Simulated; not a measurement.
# FeBr2, HSE06: a self-consistent calculation at fixed positions

Program: an electronic-structure code (development build), plane waves with its own PAW datasets. The cell matches entry 9009102 of the Crystallography Open Database, at 1.018 times its volume per atom.

## Input

Lengths are in Å, energies in eV and positions fractional. Keys for the starting density, mixing and convergence are left out.

```yaml
crystal:
  lattice:
    - [3.76258, 0.0, 0.0]
    - [-1.88129, 3.258495, 0.0]
    - [0.0, 0.0, 6.207252]
  atoms:
    - { symbol: Fe, position: [0.0, 0.0, 0.0], spin: 4.0 }
    - { symbol: Br, position: [0.33333, 0.66667, 0.25], spin: 0.0 }
    - { symbol: Br, position: [0.66667, 0.33333, 0.75], spin: 0.0 }
kpoints:
  mp_grid: { grid: [6, 6, 3], shift: [0, 0, 0] }
magnetization:
  spin_polarized: true
scf:
  occupations: { method: fermi_dirac }
hamiltonian:
  pseudopotentials: { kind: paw }
  xc: hse06
basis:
  ecutwfc: 420
```

## Result

- Free energy: -10051.9371 eV per cell, -3350.6457 eV per atom (its zero depends on the PAW datasets)
- Energy extrapolated to zero smearing: -10051.9371 eV per cell
- Valence electrons: 30
- k-points at the start of the run: 17
- Spin: collinear
- Total spin moment of the cell: about 4.0 μB

Electrons near each atom are the smooth valence density's integral over a sphere (radii in Å: Fe 1.40, Br 1.40). The spheres may overlap, only waves up to 11 Å⁻¹ are summed, and the values aren't ionic charges. The spin moments are the program's own, from other spheres that don't overlap.

| Atom | Electrons | Spin moment, μB |
|---|---|---|
| Fe 1 | 14.90 | 3.67 |
| Br 2 | 6.13 | 0.09 |
| Br 3 | 6.13 | 0.09 |

Long-wave Fourier components of the smooth valence density, as its integral over the cell times exp(-iG·r), in electrons:

| h k l | d, Å | Re | Im |
|---|---|---|---|
| 0 0 1 | 6.207 | 14.4 | 0.00 |
| 0 1 0 | 3.259 | 8.42 | 0.00 |
| 1 0 0 | 3.259 | 8.42 | 0.00 |
| 1 -1 0 | 3.259 | 8.46 | 0.00 |
| 0 0 2 | 3.104 | 5.46 | 0.00 |
| 0 1 1 | 2.885 | 15.6 | 0.00 |
| 0 1 -1 | 2.885 | 6.37 | 0.00 |
| 1 0 1 | 2.885 | 6.37 | 0.00 |
| 1 0 -1 | 2.885 | 15.6 | 0.00 |
| 1 -1 1 | 2.885 | 15.5 | 0.00 |
| 1 -1 -1 | 2.885 | 6.48 | 0.00 |
| 0 1 2 | 2.247 | 10.8 | 0.00 |
| 0 1 -2 | 2.247 | 10.6 | 0.00 |
| 1 0 2 | 2.247 | 10.6 | 0.00 |

This state isn't known to be the ground state.
